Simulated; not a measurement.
# SnNiB6Sr2, PBE: a self-consistent calculation at fixed positions

Program: an electronic-structure code (development build), plane waves with its own PAW datasets. The cell is a known structure type with other elements put in, at an estimated volume. It was generated, and needn't be a real material.

## Input

Lengths are in Å, energies in eV and positions fractional. Keys for the starting density, mixing and convergence are left out.

```yaml
crystal:
  lattice:
    - [0.0, 5.582761, 0.0]
    - [5.582761, 0.0, 0.0]
    - [2.79138, 2.79138, -3.985766]
  atoms:
    - { symbol: Sn, position: [0.5, 0.5, 0.0] }
    - { symbol: Ni, position: [0.0, 0.0, 0.0] }
    - { symbol: B, position: [0.2277, 0.2861, 0.0] }
    - { symbol: B, position: [0.2861, 0.7723, 0.0] }
    - { symbol: B, position: [0.7723, 0.7139, 0.0] }
    - { symbol: B, position: [0.7139, 0.2277, 0.0] }
    - { symbol: B, position: [0.2571, 0.2571, 0.4858] }
    - { symbol: B, position: [0.7429, 0.7429, 0.5142] }
    - { symbol: Sr, position: [0.75, 0.25, 0.5] }
    - { symbol: Sr, position: [0.25, 0.75, 0.5] }
kpoints:
  mp_grid: { grid: [4, 4, 5], shift: [0.5, 0.5, 0.0] }
magnetization:
  spin_polarized: false
scf:
  occupations: { method: fermi_dirac, width: 0.0329 }
  lower_state_search: "off"
hamiltonian:
  pseudopotentials: { kind: paw }
  xc: pbe
basis:
  ecutwfc: 420
```

## Result

- Free energy: -19869.2031 eV per cell, -1986.9203 eV per atom (its zero depends on the PAW datasets)
- Energy extrapolated to zero smearing: -19869.1934 eV per cell
- Valence electrons: 70
- k-points at the start of the run: 40
- Spin: not polarised

Electrons near each atom are the smooth valence density's integral over a sphere (radii in Å: Sn 1.40, Ni 1.38, B 1.15, Sr 1.40). The spheres may overlap, only waves up to 11 Å⁻¹ are summed, and the values aren't ionic charges.

| Atom | Electrons |
|---|---|
| Sn 1 | 14.07 |
| Ni 2 | 18.40 |
| B 3 | 2.82 |
| B 4 | 2.81 |
| B 5 | 2.82 |
| B 6 | 2.81 |
| B 7 | 2.80 |
| B 8 | 2.80 |
| Sr 9 | 8.36 |
| Sr 10 | 8.36 |

Long-wave Fourier components of the smooth valence density, as its integral over the cell times exp(-iG·r), in electrons:

| h k l | d, Å | Re | Im |
|---|---|---|---|
| 0 1 0 | 4.573 | 4.50 | 0.00 |
| 0 1 1 | 4.573 | 4.50 | 0.00 |
| 1 0 0 | 4.573 | 4.50 | 0.00 |
| 1 0 1 | 4.573 | 4.50 | 0.00 |
| 0 0 1 | 3.986 | 16.5 | 0.00 |
| 1 1 1 | 3.948 | 16.2 | 0.00 |
| 1 -1 0 | 3.948 | 16.2 | 0.00 |
| 1 1 0 | 2.805 | 26.7 | 0.00 |
| 1 1 2 | 2.805 | 26.7 | 0.00 |
| 1 -1 1 | 2.805 | 26.7 | 0.00 |
| 1 -1 -1 | 2.805 | 26.7 | 0.00 |
| 0 2 1 | 2.791 | 27.2 | 0.00 |
| 2 0 1 | 2.791 | 27.2 | 0.00 |
| 0 1 2 | 2.399 | 5.50 | 0.00 |

This state isn't known to be the ground state.
